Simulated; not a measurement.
# Ta3ZnN, PBE: a self-consistent calculation at fixed positions

Program: an electronic-structure code (development build), plane waves with its own PAW datasets. The cell is a known structure type with other elements put in, at an estimated volume. It was generated, and needn't be a real material.

## Input

Lengths are in Å, energies in eV and positions fractional. Keys for the starting density, mixing and convergence are left out.

```yaml
crystal:
  lattice:
    - [4.047823, 0.0, 0.0]
    - [0.0, 4.047823, 0.0]
    - [0.0, 0.0, 4.047823]
  atoms:
    - { symbol: Ta, position: [0.0, 0.5, 0.5] }
    - { symbol: Ta, position: [0.5, 0.0, 0.5] }
    - { symbol: Ta, position: [0.5, 0.5, 0.0] }
    - { symbol: Zn, position: [0.0, 0.0, 0.0] }
    - { symbol: "N", position: [0.5, 0.5, 0.5] }
kpoints:
  mp_grid: { grid: [5, 5, 5], shift: [0.5, 0.5, 0.5] }
magnetization:
  spin_polarized: false
scf:
  occupations: { method: fermi_dirac }
  lower_state_search: "off"
hamiltonian:
  pseudopotentials: { kind: paw }
  xc: pbe
basis:
  ecutwfc: 420
```

## Result

- Free energy: -33500.2769 eV per cell, -6700.0554 eV per atom (its zero depends on the PAW datasets)
- Energy extrapolated to zero smearing: -33500.2043 eV per cell
- Valence electrons: 56
- k-points at the start of the run: 10
- Spin: not polarised

Electrons near each atom are the smooth valence density's integral over a sphere (radii in Å: Ta 1.40, Zn 1.40, N 1.02). The spheres may overlap, only waves up to 11 Å⁻¹ are summed, and the values aren't ionic charges.

| Atom | Electrons |
|---|---|
| Ta 1 | 11.80 |
| Ta 2 | 11.80 |
| Ta 3 | 11.80 |
| Zn 4 | 11.70 |
| N 5 | 5.56 |

Long-wave Fourier components of the smooth valence density, as its integral over the cell times exp(-iG·r), in electrons:

| h k l | d, Å | Re | Im |
|---|---|---|---|
| 0 0 1 | 4.048 | -3.04 | 0.00 |
| 0 1 0 | 4.048 | -3.04 | 0.00 |
| 1 0 0 | 4.048 | -3.04 | 0.00 |
| 0 1 1 | 2.862 | 5.22 | 0.00 |
| 0 1 -1 | 2.862 | 5.22 | 0.00 |
| 1 0 1 | 2.862 | 5.22 | 0.00 |
| 1 0 -1 | 2.862 | 5.22 | 0.00 |
| 1 1 0 | 2.862 | 5.22 | 0.00 |
| 1 -1 0 | 2.862 | 5.22 | 0.00 |
| 1 1 1 | 2.337 | 18.3 | 0.00 |
| 1 1 -1 | 2.337 | 18.3 | 0.00 |
| 1 -1 1 | 2.337 | 18.3 | 0.00 |
| 1 -1 -1 | 2.337 | 18.3 | 0.00 |
| 0 0 2 | 2.024 | 19.2 | 0.00 |

This state isn't known to be the ground state.
